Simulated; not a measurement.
# B3C2Y2, r2SCAN: a self-consistent calculation at fixed positions

Program: an electronic-structure code (development build), plane waves with its own PAW datasets. The cell is strained, with displaced atoms. It was generated, and needn't be a real material.

## Input

Lengths are in Å, energies in eV and positions fractional. Keys for the starting density, mixing and convergence are left out.

```yaml
crystal:
  lattice:
    - [3.42206, -0.01912, 0.028765]
    - [1.749676, -6.963996, -0.013301]
    - [-0.030674, -0.014605, -3.635786]
  atoms:
    - { symbol: B, position: [0.016064, 0.983471, 0.047938] }
    - { symbol: C, position: [0.081318, 0.800192, 0.980207] }
    - { symbol: C, position: [0.924868, 0.177904, 0.047506] }
    - { symbol: B, position: [0.168278, 0.575415, 0.04198] }
    - { symbol: B, position: [0.753719, 0.445417, 0.032149] }
    - { symbol: "Y", position: [0.351352, 0.270292, 0.487971] }
    - { symbol: "Y", position: [0.623559, 0.751929, 0.507423] }
kpoints:
  mp_grid: { grid: [5, 3, 5], shift: [0.5, 0.0, 0.5] }
magnetization:
  spin_polarized: false
scf:
  occupations: { method: fermi_dirac }
  lower_state_search: "off"
hamiltonian:
  pseudopotentials: { kind: paw }
  xc: r2scan
basis:
  ecutwfc: 500
```

## Result

- Free energy: -8694.9740 eV per cell, -1242.1391 eV per atom (its zero depends on the PAW datasets)
- Energy extrapolated to zero smearing: -8694.9486 eV per cell
- Valence electrons: 39
- k-points at the start of the run: 38
- Spin: not polarised

Electrons near each atom are the smooth valence density's integral over a sphere (radii in Å: B 1.15, C 1.06, Y 1.40). The spheres may overlap, only waves up to 11 Å⁻¹ are summed, and the values aren't ionic charges.

| Atom | Electrons |
|---|---|
| B 1 | 4.27 |
| C 2 | 4.49 |
| C 3 | 4.20 |
| B 4 | 3.16 |
| B 5 | 2.83 |
| Y 6 | 9.00 |
| Y 7 | 9.02 |

Long-wave Fourier components of the smooth valence density, as its integral over the cell times exp(-iG·r), in electrons:

| h k l | d, Å | Re | Im |
|---|---|---|---|
| 0 1 0 | 6.954 | -0.60 | 0.83 |
| 0 0 1 | 3.635 | -1.95 | -2.07 |
| 0 2 0 | 3.477 | -12.1 | 1.16 |
| 1 1 0 | 3.331 | -2.16 | 0.24 |
| 1 0 0 | 3.314 | -0.38 | -0.66 |
| 0 1 1 | 3.232 | -0.11 | 0.54 |
| 0 1 -1 | 3.211 | 3.10 | 0.50 |
| 1 2 0 | 2.768 | 5.78 | -0.57 |
| 1 -1 0 | 2.738 | 6.83 | 0.42 |
| 0 2 1 | 2.523 | 7.25 | -1.80 |
| 0 2 -1 | 2.502 | 8.37 | -1.09 |
| 1 1 -1 | 2.474 | 9.93 | 0.88 |
| 1 0 -1 | 2.472 | 10.1 | 0.94 |
| 1 1 1 | 2.438 | 9.52 | -0.11 |

This state isn't known to be the ground state.
